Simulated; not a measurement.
# Li2Cu4O8, PBE +U: a self-consistent calculation at fixed positions

Program: an electronic-structure code (development build), plane waves with its own PAW datasets. The cell is a known structure type with other elements put in, at an estimated volume. It was generated, and needn't be a real material.

## Input

Lengths are in Å, energies in eV and positions fractional. Keys for the starting density, mixing and convergence are left out.

```yaml
crystal:
  lattice:
    - [0.0, 4.05332504, 4.05332504]
    - [4.05332504, 0.0, 4.05332504]
    - [4.05332504, 4.05332504, 0.0]
  atoms:
    - { symbol: Li, position: [0.0, 0.0, 0.0] }
    - { symbol: Li, position: [0.25, 0.25, 0.25] }
    - { symbol: Cu, position: [0.625, 0.625, 0.625], spin: 1.0 }
    - { symbol: Cu, position: [0.125, 0.625, 0.625], spin: 1.0 }
    - { symbol: Cu, position: [0.625, 0.625, 0.125], spin: 1.0 }
    - { symbol: Cu, position: [0.625, 0.125, 0.625], spin: 1.0 }
    - { symbol: O, position: [0.3859, 0.3859, 0.3859] }
    - { symbol: O, position: [0.4077, 0.8641, 0.8641] }
    - { symbol: O, position: [0.3859, 0.3859, 0.8423] }
    - { symbol: O, position: [0.8641, 0.4077, 0.8641] }
    - { symbol: O, position: [0.8423, 0.3859, 0.3859] }
    - { symbol: O, position: [0.8641, 0.8641, 0.8641] }
    - { symbol: O, position: [0.3859, 0.8423, 0.3859] }
    - { symbol: O, position: [0.8641, 0.8641, 0.4077] }
kpoints:
  mp_grid: { grid: [4, 4, 4], shift: [0.0, 0.0, 0.0] }
magnetization:
  spin_polarized: true
scf:
  occupations: { method: fermi_dirac }
hamiltonian:
  pseudopotentials: { kind: paw }
  xc: pbe
  hubbard:
    projectors: all-electron-ortho-atomic
    sites: [{ species: Cu, l: d, u_eff: 2.27 }]
total_charge: -1
basis:
  ecutwfc: 420
```

## Result

- Free energy: -31427.9354 eV per cell, -2244.8525 eV per atom (its zero depends on the PAW datasets)
- Energy extrapolated to zero smearing: -31427.8504 eV per cell
- Valence electrons: 131
- k-points at the start of the run: 8
- Spin: collinear
- Total spin moment of the cell: about 6.9 μB

Electrons near each atom are the smooth valence density's integral over a sphere (radii in Å: Li 1.40, Cu 1.40, O 0.95). The spheres may overlap, only waves up to 11 Å⁻¹ are summed, and the values aren't ionic charges. The spin moments are the program's own, from other spheres that don't overlap.

| Atom | Electrons | Spin moment, μB |
|---|---|---|
| Li 1 | 3.92 | 0.01 |
| Li 2 | 3.92 | 0.01 |
| Cu 3 | 19.64 | 0.80 |
| Cu 4 | 19.64 | 0.80 |
| Cu 5 | 19.64 | 0.80 |
| Cu 6 | 19.64 | 0.80 |
| O 7 | 5.67 | 0.41 |
| O 8 | 5.67 | 0.41 |
| O 9 | 5.67 | 0.41 |
| O 10 | 5.67 | 0.41 |
| O 11 | 5.67 | 0.41 |
| O 12 | 5.67 | 0.41 |
| O 13 | 5.67 | 0.41 |
| O 14 | 5.67 | 0.41 |

Long-wave Fourier components of the smooth valence density, as its integral over the cell times exp(-iG·r), in electrons:

| h k l | d, Å | Re | Im |
|---|---|---|---|
| 0 0 1 | 4.680 | -24.3 | 24.3 |
| 0 1 0 | 4.680 | -24.3 | 24.3 |
| 1 0 0 | 4.680 | -24.3 | 24.3 |
| 1 1 1 | 4.680 | -24.3 | -24.3 |
| 0 1 -1 | 2.866 | 4.35 | 0.00 |
| 1 0 -1 | 2.866 | 4.35 | 0.00 |
| 1 1 2 | 2.866 | 4.35 | 0.00 |
| 1 2 1 | 2.866 | 4.35 | 0.00 |
| 1 -1 0 | 2.866 | 4.35 | 0.00 |
| 2 1 1 | 2.866 | 4.35 | 0.00 |
| 1 1 -1 | 2.444 | 19.3 | -19.3 |
| 1 2 0 | 2.444 | 19.3 | 19.3 |
| 2 1 0 | 2.444 | 19.3 | 19.3 |
| 2 2 1 | 2.444 | 19.3 | -19.3 |

This state isn't known to be the ground state.
